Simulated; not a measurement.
# Cd2Hg2O4, r2SCAN: a self-consistent calculation at fixed positions

Program: an electronic-structure code (development build), plane waves with its own PAW datasets. The cell is strained, with displaced atoms. It was generated, and needn't be a real material.

## Input

Lengths are in Å, energies in eV and positions fractional. Keys for the starting density, mixing and convergence are left out.

```yaml
crystal:
  lattice:
    - [2.889561, 5.048757, 0.016332]
    - [2.914263, -1.697071, 0.011431]
    - [0.101602, -0.004632, -5.919532]
  atoms:
    - { symbol: Cd, position: [0.026879, 0.01955, 0.977162] }
    - { symbol: Cd, position: [0.489731, 0.521938, 0.026229] }
    - { symbol: Hg, position: [0.216301, 0.780045, 0.493721] }
    - { symbol: Hg, position: [0.714447, 0.217766, 0.535154] }
    - { symbol: O, position: [0.203016, 0.412483, 0.2133] }
    - { symbol: O, position: [0.657196, 0.035875, 0.219558] }
    - { symbol: O, position: [0.39907, 0.036391, 0.831408] }
    - { symbol: O, position: [0.818272, 0.570724, 0.845399] }
kpoints:
  mp_grid: { grid: [3, 5, 3], shift: [0.0, 0.5, 0.5] }
magnetization:
  spin_polarized: false
scf:
  occupations: { method: fermi_dirac }
  lower_state_search: "off"
hamiltonian:
  pseudopotentials: { kind: paw }
  xc: r2scan
basis:
  ecutwfc: 500
```

## Result

- Free energy: -46460.3740 eV per cell, -5807.5467 eV per atom (its zero depends on the PAW datasets)
- Energy extrapolated to zero smearing: -46460.3581 eV per cell
- Valence electrons: 104
- k-points at the start of the run: 23
- Spin: not polarised

Electrons near each atom are the smooth valence density's integral over a sphere (radii in Å: Cd 1.40, Hg 1.40, O 0.95). The spheres may overlap, only waves up to 11 Å⁻¹ are summed, and the values aren't ionic charges.

| Atom | Electrons |
|---|---|
| Cd 1 | 18.76 |
| Cd 2 | 19.15 |
| Hg 3 | 18.50 |
| Hg 4 | 18.60 |
| O 5 | 5.67 |
| O 6 | 5.62 |
| O 7 | 5.61 |
| O 8 | 5.62 |

Long-wave Fourier components of the smooth valence density, as its integral over the cell times exp(-iG·r), in electrons:

| h k l | d, Å | Re | Im |
|---|---|---|---|
| 0 0 1 | 5.920 | 9.00 | 1.28 |
| 1 0 0 | 5.817 | -4.09 | -2.99 |
| 1 0 1 | 4.160 | -6.53 | 1.04 |
| 1 0 -1 | 4.138 | 4.29 | -5.86 |
| 0 1 0 | 3.372 | 6.19 | -2.33 |
| 0 0 2 | 2.960 | 36.7 | -0.57 |
| 0 1 1 | 2.945 | -5.22 | 4.16 |
| 1 -1 0 | 2.927 | -2.11 | -3.42 |
| 0 1 -1 | 2.915 | -4.50 | -4.64 |
| 2 0 0 | 2.909 | -3.44 | -11.8 |
| 1 1 0 | 2.908 | 36.7 | 2.96 |
| 1 0 2 | 2.643 | 6.26 | 4.20 |
| 1 0 -2 | 2.633 | -1.70 | -11.2 |
| 1 -1 -1 | 2.632 | 30.4 | 6.67 |

This state isn't known to be the ground state.
